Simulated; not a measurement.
# C4O8, BLYP: a self-consistent calculation at fixed positions

Program: an electronic-structure code (development build), plane waves with its own PAW datasets. The cell is strained, with displaced atoms. It was generated, and needn't be a real material.

## Input

Lengths are in Å, energies in eV and positions fractional. Keys for the starting density, mixing and convergence are left out.

```yaml
crystal:
  lattice:
    - [5.84705274, 0.11937718, -0.04305145]
    - [0.11937718, 5.88070658, -0.05723825]
    - [-0.04305145, -0.05723825, 5.54419326]
  atoms:
    - { symbol: C, position: [0.99524706, 0.99213162, 0.99580008] }
    - { symbol: C, position: [0.48475703, 0.00126899, 0.49315638] }
    - { symbol: C, position: [0.49660316, 0.4983898, 0.01489623] }
    - { symbol: C, position: [0.00122704, 0.48261309, 0.51134277] }
    - { symbol: O, position: [0.10537087, 0.10473005, 0.10488108] }
    - { symbol: O, position: [0.37970313, 0.89493419, 0.59934107] }
    - { symbol: O, position: [0.59168428, 0.37805665, 0.898137] }
    - { symbol: O, position: [0.88391663, 0.60780514, 0.37369634] }
    - { symbol: O, position: [0.88450382, 0.90364702, 0.91861781] }
    - { symbol: O, position: [0.61369023, 0.12592423, 0.38086094] }
    - { symbol: O, position: [0.39460124, 0.59972947, 0.11975372] }
    - { symbol: O, position: [0.09867183, 0.38766974, 0.61844991] }
kpoints:
  mp_grid: { grid: [3, 3, 3], shift: [0.0, 0.0, 0.5] }
magnetization:
  spin_polarized: false
scf:
  occupations: { method: cold, width: 0.0208 }
  lower_state_search: "off"
hamiltonian:
  pseudopotentials: { kind: paw }
  xc: blyp
basis:
  ecutwfc: 420
```

## Result

- Free energy: -5548.2502 eV per cell, -462.3542 eV per atom (its zero depends on the PAW datasets)
- Energy extrapolated to zero smearing: -5548.2502 eV per cell
- Valence electrons: 64
- k-points at the start of the run: 14
- Spin: not polarised

Electrons near each atom are the smooth valence density's integral over a sphere (radii in Å: C 1.06, O 0.95). The spheres may overlap, only waves up to 11 Å⁻¹ are summed, and the values aren't ionic charges.

| Atom | Electrons |
|---|---|
| C 1 | 7.68 |
| C 2 | 6.00 |
| C 3 | 7.34 |
| C 4 | 6.65 |
| O 5 | 6.17 |
| O 6 | 6.15 |
| O 7 | 6.19 |
| O 8 | 5.87 |
| O 9 | 6.53 |
| O 10 | 5.84 |
| O 11 | 6.36 |
| O 12 | 6.39 |

Long-wave Fourier components of the smooth valence density, as its integral over the cell times exp(-iG·r), in electrons:

| h k l | d, Å | Re | Im |
|---|---|---|---|
| 0 1 0 | 5.876 | 0.21 | -1.82 |
| 1 0 0 | 5.843 | -0.07 | -0.01 |
| 0 0 1 | 5.543 | 1.27 | -2.18 |
| 1 1 0 | 4.230 | 1.38 | 0.31 |
| 0 1 -1 | 4.072 | -0.42 | -0.31 |
| 1 -1 0 | 4.062 | 0.67 | -0.58 |
| 1 0 -1 | 4.051 | -1.02 | 0.12 |
| 0 1 1 | 3.993 | 1.77 | 0.33 |
| 1 0 1 | 3.993 | 1.52 | 1.42 |
| 1 1 -1 | 3.403 | 25.3 | 3.54 |
| 1 1 1 | 3.323 | 26.0 | 1.74 |
| 1 -1 1 | 3.282 | 26.1 | -0.16 |
| 1 -1 -1 | 3.271 | 27.7 | 1.38 |
| 0 2 0 | 2.938 | 14.8 | 0.63 |

This state isn't known to be the ground state.
